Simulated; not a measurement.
# Rh6FAs4, r2SCAN: a self-consistent calculation at fixed positions

Program: an electronic-structure code (development build), plane waves with its own PAW datasets. The cell is a known structure type with other elements put in, at an estimated volume. It was generated, and needn't be a real material.

## Input

Lengths are in Å, energies in eV and positions fractional. Keys for the starting density, mixing and convergence are left out.

```yaml
crystal:
  lattice:
    - [7.068683, 0.0, 0.0]
    - [-3.534341, 6.12166, 0.0]
    - [0.0, 0.0, 3.686002]
  atoms:
    - { symbol: Rh, position: [0.535, 0.465, 0.0] }
    - { symbol: Rh, position: [0.93, 0.465, 0.0] }
    - { symbol: Rh, position: [0.535, 0.07, 0.0] }
    - { symbol: F, position: [0.0, 0.0, 0.0] }
    - { symbol: As, position: [0.812, 0.188, 0.5] }
    - { symbol: As, position: [0.376, 0.188, 0.5] }
    - { symbol: As, position: [0.812, 0.624, 0.5] }
    - { symbol: As, position: [0.3333, 0.6667, 0.0] }
    - { symbol: Rh, position: [0.2002, 0.7998, 0.5] }
    - { symbol: Rh, position: [0.5996, 0.7998, 0.5] }
    - { symbol: Rh, position: [0.2002, 0.4004, 0.5] }
kpoints:
  mp_grid: { grid: [3, 3, 5], shift: [0.0, 0.0, 0.0] }
magnetization:
  spin_polarized: false
scf:
  occupations: { method: fermi_dirac }
  lower_state_search: "off"
hamiltonian:
  pseudopotentials: { kind: paw }
  xc: r2scan
basis:
  ecutwfc: 500
```

## Result

- Free energy: -58763.1498 eV per cell, -5342.1045 eV per atom (its zero depends on the PAW datasets)
- Energy extrapolated to zero smearing: -58763.0821 eV per cell
- Valence electrons: 169
- k-points at the start of the run: 12
- Spin: not polarised

Electrons near each atom are the smooth valence density's integral over a sphere (radii in Å: Rh 1.40, F 0.96, As 1.40). The spheres may overlap, only waves up to 11 Å⁻¹ are summed, and the values aren't ionic charges.

| Atom | Electrons |
|---|---|
| Rh 1 | 16.58 |
| Rh 2 | 16.58 |
| Rh 3 | 16.58 |
| F 4 | 6.63 |
| As 5 | 14.47 |
| As 6 | 14.47 |
| As 7 | 14.47 |
| As 8 | 14.92 |
| Rh 9 | 16.58 |
| Rh 10 | 16.58 |
| Rh 11 | 16.58 |

Long-wave Fourier components of the smooth valence density, as its integral over the cell times exp(-iG·r), in electrons:

| h k l | d, Å | Re | Im |
|---|---|---|---|
| 1 0 0 | 6.122 | -18.0 | -3.10 |
| 0 1 0 | 6.122 | -18.0 | 3.10 |
| 1 -1 0 | 6.122 | -18.0 | 3.09 |
| 0 0 1 | 3.686 | -16.3 | 0.00 |
| 1 1 0 | 3.534 | -6.60 | 0.00 |
| 2 -1 0 | 3.534 | -6.60 | 0.01 |
| 1 -2 0 | 3.534 | -6.60 | 0.01 |
| 1 0 1 | 3.158 | -9.44 | 3.58 |
| 1 0 -1 | 3.158 | -9.44 | 3.58 |
| 0 1 1 | 3.158 | -9.44 | -3.58 |
| 0 1 -1 | 3.158 | -9.44 | -3.58 |
| 1 -1 1 | 3.158 | -9.45 | -3.58 |
| 1 -1 -1 | 3.158 | -9.45 | -3.58 |
| 2 0 0 | 3.061 | -1.29 | 9.15 |

This state isn't known to be the ground state.
